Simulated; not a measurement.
# Cl6Cu4Cs2, r2SCAN: a self-consistent calculation at fixed positions

Program: an electronic-structure code (development build), plane waves with its own PAW datasets. The cell is strained, with displaced atoms. It was generated, and needn't be a real material.

## Input

Lengths are in Å, energies in eV and positions fractional. Keys for the starting density, mixing and convergence are left out.

```yaml
crystal:
  lattice:
    - [4.708743, 5.925399, 0.12578]
    - [4.759203, -5.965708, 0.063888]
    - [-0.112122, -0.029227, -5.649746]
  atoms:
    - { symbol: Cl, position: [0.612022, 0.817556, 0.754013] }
    - { symbol: Cl, position: [0.385514, 0.176725, 0.260741] }
    - { symbol: Cl, position: [0.818409, 0.613139, 0.268687] }
    - { symbol: Cl, position: [0.177921, 0.38163, 0.737423] }
    - { symbol: Cu, position: [0.839594, 0.82099, 0.994819] }
    - { symbol: Cu, position: [0.162369, 0.16672, 0.491736] }
    - { symbol: Cu, position: [0.153157, 0.163049, 0.983445] }
    - { symbol: Cu, position: [0.842328, 0.839084, 0.496367] }
    - { symbol: Cs, position: [0.689519, 0.32182, 0.727522] }
    - { symbol: Cs, position: [0.318085, 0.677545, 0.239662] }
    - { symbol: Cl, position: [0.1232, 0.884341, 0.766979] }
    - { symbol: Cl, position: [0.874788, 0.126515, 0.250649] }
kpoints:
  mp_grid: { grid: [3, 3, 3], shift: [0.5, 0.5, 0.5] }
magnetization:
  spin_polarized: false
scf:
  occupations: { method: fermi_dirac, width: 0.14 }
  lower_state_search: "off"
hamiltonian:
  pseudopotentials: { kind: paw }
  xc: r2scan
basis:
  ecutwfc: 500
```

## Result

- Free energy: -44411.3760 eV per cell, -3700.9480 eV per atom (its zero depends on the PAW datasets)
- Energy extrapolated to zero smearing: -44411.3758 eV per cell
- Valence electrons: 136
- k-points at the start of the run: 14
- Spin: not polarised

Electrons near each atom are the smooth valence density's integral over a sphere (radii in Å: Cl 1.28, Cu 1.40, Cs 1.40). The spheres may overlap, only waves up to 11 Å⁻¹ are summed, and the values aren't ionic charges.

| Atom | Electrons |
|---|---|
| Cl 1 | 6.34 |
| Cl 2 | 6.33 |
| Cl 3 | 6.38 |
| Cl 4 | 6.40 |
| Cu 5 | 18.64 |
| Cu 6 | 18.79 |
| Cu 7 | 18.62 |
| Cu 8 | 18.65 |
| Cs 9 | 6.68 |
| Cs 10 | 6.67 |
| Cl 11 | 6.27 |
| Cl 12 | 6.23 |

Long-wave Fourier components of the smooth valence density, as its integral over the cell times exp(-iG·r), in electrons:

| h k l | d, Å | Re | Im |
|---|---|---|---|
| 0 1 0 | 7.436 | 34.5 | 0.11 |
| 1 0 0 | 7.372 | 38.3 | 0.36 |
| 1 -1 0 | 5.945 | 68.3 | -0.64 |
| 0 0 1 | 5.646 | -1.35 | 1.02 |
| 1 1 0 | 4.731 | -29.0 | -1.73 |
| 1 0 -1 | 4.566 | -0.03 | -1.50 |
| 0 1 -1 | 4.551 | -0.39 | 2.19 |
| 0 1 1 | 4.444 | 0.10 | 3.49 |
| 1 0 1 | 4.403 | 1.66 | 0.42 |
| 1 -1 -1 | 4.116 | 1.67 | -1.55 |
| 1 -1 1 | 4.072 | -2.15 | 1.20 |
| 0 2 0 | 3.718 | -41.5 | -1.43 |
| 1 1 -1 | 3.700 | -0.92 | -1.04 |
| 2 0 0 | 3.686 | -35.8 | 0.01 |

This state isn't known to be the ground state.
